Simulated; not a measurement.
# Be3Cu3Sc2Au2, a composed functional: a self-consistent calculation at fixed positions

Program: an electronic-structure code (development build), plane waves with its own PAW datasets. The cell is a stack of two films. It was generated, and needn't be a real material.

## Input

Lengths are in Å, energies in eV and positions fractional. Keys for the starting density, mixing and convergence are left out.

```yaml
crystal:
  lattice:
    - [3.006955, -0.002913, -0.055552]
    - [0.002913, -2.975705, 0.019665]
    - [-0.279817, -0.099052, 15.28761]
  atoms:
    - { symbol: Be, position: [0.214019, 0.302402, 0.10034] }
    - { symbol: Be, position: [0.222206, 0.216299, 0.241046] }
    - { symbol: Be, position: [0.279484, 0.279953, 0.396483] }
    - { symbol: Cu, position: [0.729358, 0.801756, 0.046487] }
    - { symbol: Cu, position: [0.799021, 0.754813, 0.182905] }
    - { symbol: Cu, position: [0.724021, 0.716349, 0.314326] }
    - { symbol: Sc, position: [0.773449, 0.195022, 0.629957] }
    - { symbol: Sc, position: [0.732672, 0.180398, 0.901197] }
    - { symbol: Au, position: [0.216004, 0.6916, 0.492883] }
    - { symbol: Au, position: [0.2, 0.680935, 0.757526] }
kpoints:
  mp_grid: { grid: [6, 6, 2], shift: [0.5, 0.0, 0.5] }
magnetization:
  spin_polarized: false
scf:
  occupations: { method: fermi_dirac }
  lower_state_search: "off"
hamiltonian:
  pseudopotentials: { kind: paw }
  xc: { exchange: { pbe: 0.17, rpbe: 0.83 }, correlation: lda }
basis:
  ecutwfc: 420
```

## Result

- Free energy: -51102.5850 eV per cell, -5110.2585 eV per atom (its zero depends on the PAW datasets)
- Energy extrapolated to zero smearing: -51102.4981 eV per cell
- Valence electrons: 123
- k-points at the start of the run: 36
- Spin: not polarised

Electrons near each atom are the smooth valence density's integral over a sphere (radii in Å: Be 1.31, Cu 1.40, Sc 1.40, Au 1.40). The spheres may overlap, only waves up to 11 Å⁻¹ are summed, and the values aren't ionic charges.

| Atom | Electrons |
|---|---|
| Be 1 | 2.19 |
| Be 2 | 2.37 |
| Be 3 | 2.75 |
| Cu 4 | 19.06 |
| Cu 5 | 19.53 |
| Cu 6 | 19.08 |
| Sc 7 | 9.71 |
| Sc 8 | 9.63 |
| Au 9 | 18.19 |
| Au 10 | 18.02 |

Long-wave Fourier components of the smooth valence density, as its integral over the cell times exp(-iG·r), in electrons:

| h k l | d, Å | Re | Im |
|---|---|---|---|
| 0 0 1 | 15.279 | 2.07 | -12.2 |
| 0 0 2 | 7.639 | -7.58 | -7.90 |
| 0 0 3 | 5.093 | -3.21 | -7.07 |
| 0 0 4 | 3.820 | 17.0 | -9.20 |
| 0 0 5 | 3.056 | -10.3 | 2.64 |
| 1 0 0 | 3.005 | 6.77 | 30.8 |
| 0 1 0 | 2.975 | -2.53 | 50.7 |
| 1 0 -1 | 2.970 | -33.4 | 23.1 |
| 1 0 1 | 2.929 | 28.7 | 27.5 |
| 0 1 1 | 2.928 | 36.7 | 2.16 |
| 0 1 -1 | 2.913 | -16.0 | 3.15 |
| 1 0 -2 | 2.833 | -14.2 | -0.30 |
| 0 1 2 | 2.785 | 12.2 | -13.9 |
| 1 0 2 | 2.762 | 5.57 | -10.4 |

This state isn't known to be the ground state.
